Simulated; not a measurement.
# Bi2P2Yb, PBEsol: a self-consistent calculation at fixed positions

Program: an electronic-structure code (development build), plane waves with its own PAW datasets. The cell is a known structure type with other elements put in, then strained and with its atoms displaced. It was generated, and needn't be a real material.

## Input

Lengths are in Å, energies in eV and positions fractional. Keys for the starting density, mixing and convergence are left out.

```yaml
crystal:
  lattice:
    - [2.303632, 3.996889, -0.006978]
    - [-2.307589, 3.999173, -0.000826]
    - [-0.010282, -0.00753, 7.71213]
  atoms:
    - { symbol: Bi, position: [0.338062, 0.339821, 0.63055] }
    - { symbol: Bi, position: [0.656827, 0.660797, 0.370289] }
    - { symbol: P, position: [0.329927, 0.334621, 0.255212] }
    - { symbol: P, position: [0.677395, 0.649892, 0.745906] }
    - { symbol: Yb, position: [0.000575, 0.9971, 0.993064] }
kpoints:
  mp_grid: { grid: [5, 5, 3], shift: [0.5, 0.0, 0.0] }
magnetization:
  spin_polarized: false
scf:
  occupations: { method: gaussian, width: 0.2404 }
  lower_state_search: "off"
hamiltonian:
  pseudopotentials: { kind: paw }
  xc: pbesol
basis:
  ecutwfc: 420
```

## Result

- Free energy: -39640.2223 eV per cell, -7928.0445 eV per atom (its zero depends on the PAW datasets)
- Energy extrapolated to zero smearing: -39640.1561 eV per cell
- Valence electrons: 64
- k-points at the start of the run: 38
- Spin: not polarised

Electrons near each atom are the smooth valence density's integral over a sphere (radii in Å: Bi 1.40, P 1.39, Yb 1.40). The spheres may overlap, only waves up to 11 Å⁻¹ are summed, and the values aren't ionic charges.

| Atom | Electrons |
|---|---|
| Bi 1 | 12.82 |
| Bi 2 | 12.81 |
| P 3 | 4.32 |
| P 4 | 4.35 |
| Yb 5 | 21.89 |

Long-wave Fourier components of the smooth valence density, as its integral over the cell times exp(-iG·r), in electrons:

| h k l | d, Å | Re | Im |
|---|---|---|---|
| 0 0 1 | 7.712 | 3.74 | 1.02 |
| 1 1 0 | 3.998 | 7.46 | 0.08 |
| 0 1 0 | 3.996 | 4.93 | 0.21 |
| 1 0 0 | 3.993 | 5.32 | -0.18 |
| 0 0 2 | 3.856 | 11.8 | 1.67 |
| 1 1 -1 | 3.552 | 31.3 | -0.36 |
| 1 0 -1 | 3.551 | 17.7 | -1.01 |
| 0 1 1 | 3.550 | 32.0 | 0.84 |
| 1 1 1 | 3.547 | 15.3 | 1.06 |
| 0 1 -1 | 3.546 | 17.3 | -0.25 |
| 1 0 1 | 3.541 | 31.7 | 1.08 |
| 1 0 -2 | 2.778 | 29.4 | -1.19 |
| 1 1 -2 | 2.778 | 4.59 | -1.33 |
| 0 1 2 | 2.777 | 5.69 | 1.81 |

This state isn't known to be the ground state.
